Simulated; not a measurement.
# K4Ag2Sb2, PBE: a self-consistent calculation at fixed positions

Program: an electronic-structure code (development build), plane waves with its own PAW datasets. The cell is strained, with displaced atoms. It was generated, and needn't be a real material.

## Input

Lengths are in Å, energies in eV and positions fractional. Keys for the starting density, mixing and convergence are left out.

```yaml
crystal:
  lattice:
    - [5.171854, 4.275315, -0.126597]
    - [5.060091, -4.134565, -0.025372]
    - [0.091414, 0.076682, -6.204201]
  atoms:
    - { symbol: K, position: [0.685867, 0.96934, 0.752811] }
    - { symbol: K, position: [0.306834, 0.023472, 0.239875] }
    - { symbol: K, position: [0.97009, 0.693378, 0.243963] }
    - { symbol: K, position: [0.023534, 0.30962, 0.73432] }
    - { symbol: Ag, position: [0.501083, 0.491733, 0.999925] }
    - { symbol: Ag, position: [0.502747, 0.492831, 0.497657] }
    - { symbol: Sb, position: [0.225163, 0.765099, 0.752677] }
    - { symbol: Sb, position: [0.763947, 0.232173, 0.263781] }
kpoints:
  mp_grid: { grid: [3, 3, 3], shift: [0.0, 0.5, 0.5] }
magnetization:
  spin_polarized: false
scf:
  occupations: { method: fermi_dirac }
  lower_state_search: "off"
hamiltonian:
  pseudopotentials: { kind: paw }
  xc: pbe
basis:
  ecutwfc: 420
```

## Result

- Free energy: -34304.3992 eV per cell, -4288.0499 eV per atom (its zero depends on the PAW datasets)
- Energy extrapolated to zero smearing: -34304.3990 eV per cell
- Valence electrons: 104
- k-points at the start of the run: 14
- Spin: not polarised

Electrons near each atom are the smooth valence density's integral over a sphere (radii in Å: K 1.40, Ag 1.40, Sb 1.40). The spheres may overlap, only waves up to 11 Å⁻¹ are summed, and the values aren't ionic charges.

| Atom | Electrons |
|---|---|
| K 1 | 7.84 |
| K 2 | 7.84 |
| K 3 | 7.85 |
| K 4 | 7.84 |
| Ag 5 | 17.99 |
| Ag 6 | 18.06 |
| Sb 7 | 13.16 |
| Sb 8 | 13.20 |

Long-wave Fourier components of the smooth valence density, as the integral over the cell of the density times exp(-iG·r), in electrons:

| h k l | d, Å | Re | Im |
|---|---|---|---|
| 1 0 0 | 6.580 | -22.0 | 0.69 |
| 0 1 0 | 6.411 | -22.2 | -1.25 |
| 0 0 1 | 6.201 | -0.76 | -0.20 |
| 1 1 0 | 5.113 | 42.9 | 1.84 |
| 1 0 1 | 4.599 | 12.6 | -0.77 |
| 0 1 1 | 4.457 | -12.5 | 1.77 |
| 0 1 -1 | 4.457 | 13.7 | 2.00 |
| 1 0 -1 | 4.431 | -13.7 | -2.25 |
| 1 -1 0 | 4.203 | 3.11 | -2.50 |
| 1 1 1 | 4.002 | -1.11 | 0.17 |
| 1 1 -1 | 3.890 | -0.52 | 1.26 |
| 1 -1 1 | 3.518 | -17.1 | -1.64 |
| 1 -1 -1 | 3.441 | 18.2 | -0.72 |
| 2 0 0 | 3.290 | 10.8 | -1.87 |

This state isn't known to be the ground state.
